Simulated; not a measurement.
# Tl4O8Na2As2, a composed functional: a self-consistent calculation at fixed positions

Program: an electronic-structure code (development build), plane waves with its own PAW datasets. The cell is a known structure type with other elements put in, at an estimated volume. It was generated, and needn't be a real material.

## Input

Lengths are in Å, energies in eV and positions fractional. Keys for the starting density, mixing and convergence are left out.

```yaml
crystal:
  lattice:
    - [7.555506, 0.0, 0.0]
    - [0.0, 5.621662, 0.0]
    - [-0.191047, 0.0, 5.526138]
  atoms:
    - { symbol: Tl, position: [0.504, 0.75, 0.2973] }
    - { symbol: Tl, position: [0.496, 0.25, 0.7027] }
    - { symbol: O, position: [0.1692, 0.75, 0.0401] }
    - { symbol: O, position: [0.8308, 0.25, 0.9599] }
    - { symbol: Tl, position: [0.1905, 0.25, 0.1673] }
    - { symbol: Tl, position: [0.8095, 0.75, 0.8327] }
    - { symbol: Na, position: [0.0186, 0.75, 0.3542] }
    - { symbol: Na, position: [0.9814, 0.25, 0.6458] }
    - { symbol: O, position: [0.1693, 0.53, 0.6414] }
    - { symbol: O, position: [0.8307, 0.03, 0.3586] }
    - { symbol: O, position: [0.8307, 0.47, 0.3586] }
    - { symbol: O, position: [0.1693, 0.97, 0.6414] }
    - { symbol: O, position: [0.4426, 0.75, 0.7969] }
    - { symbol: O, position: [0.5574, 0.25, 0.2031] }
    - { symbol: As, position: [0.2398, 0.75, 0.7843] }
    - { symbol: As, position: [0.7602, 0.25, 0.2157] }
kpoints:
  mp_grid: { grid: [3, 3, 3], shift: [0.5, 0.5, 0.5] }
magnetization:
  spin_polarized: false
scf:
  occupations: { method: cold, width: 0.1216 }
  lower_state_search: "off"
hamiltonian:
  pseudopotentials: { kind: paw }
  xc: { exchange: rpbe, correlation: none }
basis:
  ecutwfc: 420
```

## Result

- Free energy: -62370.1204 eV per cell, -3898.1325 eV per atom (its zero depends on the PAW datasets)
- Energy extrapolated to zero smearing: -62370.1204 eV per cell
- Valence electrons: 148
- k-points at the start of the run: 10
- Spin: not polarised

Electrons near each atom are the smooth valence density's integral over a sphere (radii in Å: Tl 1.40, O 0.95, Na 1.40, As 1.40). The spheres may overlap, only waves up to 11 Å⁻¹ are summed, and the values aren't ionic charges.

| Atom | Electrons |
|---|---|
| Tl 1 | 11.19 |
| Tl 2 | 11.19 |
| O 3 | 6.04 |
| O 4 | 6.04 |
| Tl 5 | 11.17 |
| Tl 6 | 11.17 |
| Na 7 | 8.82 |
| Na 8 | 8.82 |
| O 9 | 6.01 |
| O 10 | 6.01 |
| O 11 | 6.01 |
| O 12 | 6.01 |
| O 13 | 6.01 |
| O 14 | 6.01 |
| As 15 | 19.61 |
| As 16 | 19.61 |

Long-wave Fourier components of the smooth valence density, as its integral over the cell times exp(-iG·r), in electrons:

| h k l | d, Å | Re | Im |
|---|---|---|---|
| 1 0 0 | 7.551 | 9.97 | 0.00 |
| 0 0 1 | 5.526 | -0.18 | 0.00 |
| 1 0 -1 | 4.535 | -27.5 | 0.00 |
| 1 1 0 | 4.509 | 24.4 | 0.00 |
| 1 -1 0 | 4.509 | -24.4 | 0.00 |
| 1 0 1 | 4.388 | 18.5 | 0.00 |
| 0 1 1 | 3.941 | -19.2 | 0.00 |
| 0 1 -1 | 3.941 | 19.2 | 0.00 |
| 2 0 0 | 3.776 | -11.8 | 0.00 |
| 1 1 -1 | 3.530 | 5.53 | 0.00 |
| 1 -1 -1 | 3.530 | -5.53 | 0.00 |
| 1 1 1 | 3.459 | 2.08 | 0.00 |
| 1 -1 1 | 3.459 | -2.08 | 0.00 |
| 2 0 -1 | 3.169 | -13.7 | 0.00 |

This state isn't known to be the ground state.
